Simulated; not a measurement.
# CuV2Se4, PBE with spin-orbit coupling: a self-consistent calculation at fixed positions

Program: an electronic-structure code (development build), plane waves with its own PAW datasets. The cell is a known structure type with other elements put in, at an estimated volume. It was generated, and needn't be a real material.

## Input

Lengths are in Å, energies in eV and positions fractional. Keys for the starting density, mixing and convergence are left out.

```yaml
crystal:
  lattice:
    - [0.0, 3.411446, 0.0]
    - [6.4214, -1.705723, 0.0]
    - [2.748701, 0.0, -5.4415]
  atoms:
    - { symbol: Cu, position: [0.0, 0.0, 0.0], spin: 1, spin_axis: [-0.47888, -0.68087, 0.55415] }
    - { symbol: V, position: [0.7408, 0.4816, 0.3049], spin: 2, spin_axis: [-0.47888, -0.68087, 0.55415] }
    - { symbol: V, position: [0.2592, 0.5184, 0.6951], spin: 2, spin_axis: [-0.47888, -0.68087, 0.55415] }
    - { symbol: Se, position: [0.6375, 0.275, 0.027] }
    - { symbol: Se, position: [0.3625, 0.725, 0.973] }
    - { symbol: Se, position: [0.1108, 0.2216, 0.5512] }
    - { symbol: Se, position: [0.8892, 0.7784, 0.4488] }
kpoints:
  mp_grid: { grid: [6, 3, 4], shift: [0.0, 0.5, 0.5] }
magnetization:
  noncollinear: true
  spin_orbit: true
scf:
  occupations: { method: fermi_dirac, width: 0.1117 }
hamiltonian:
  pseudopotentials: { kind: paw_fr }
  xc: pbe
basis:
  ecutwfc: 420
```

## Result

- Free energy: -34331.2540 eV per cell, -4904.4649 eV per atom (its zero depends on the PAW datasets)
- Energy extrapolated to zero smearing: -34331.1486 eV per cell
- Valence electrons: 109
- k-points at the start of the run: 36
- Spin: spinor wavefunctions, with every site's spin moment under 0.01 μB

Electrons near each atom are the smooth valence density's integral over a sphere (radii in Å: Cu 1.40, V 1.40, Se 1.40). The spheres may overlap, only waves up to 11 Å⁻¹ are summed, and the values aren't ionic charges.

| Atom | Electrons |
|---|---|
| Cu 1 | 18.72 |
| V 2 | 12.48 |
| V 3 | 12.48 |
| Se 4 | 15.17 |
| Se 5 | 15.17 |
| Se 6 | 15.30 |
| Se 7 | 15.30 |

Long-wave Fourier components of the smooth valence density, as its integral over the cell times exp(-iG·r), in electrons:

| h k l | d, Å | Re | Im |
|---|---|---|---|
| 0 1 0 | 5.732 | -4.34 | 0.00 |
| 0 0 1 | 5.441 | 10.8 | 0.00 |
| 0 1 1 | 5.322 | 17.3 | 0.00 |
| 0 1 -1 | 3.277 | 12.3 | 0.00 |
| 1 0 0 | 3.270 | 16.7 | 0.00 |
| 1 -1 0 | 3.270 | 16.7 | 0.00 |
| 0 2 1 | 3.199 | 15.5 | 0.00 |
| 0 1 2 | 3.047 | 8.44 | 0.00 |
| 1 0 1 | 2.977 | 7.95 | 0.00 |
| 1 -1 -1 | 2.977 | 7.95 | 0.00 |
| 0 2 0 | 2.866 | -9.98 | 0.00 |
| 0 0 2 | 2.721 | 37.5 | 0.00 |
| 0 2 2 | 2.661 | -34.8 | 0.00 |
| 1 0 -1 | 2.656 | -34.2 | 0.00 |

This state isn't known to be the ground state.
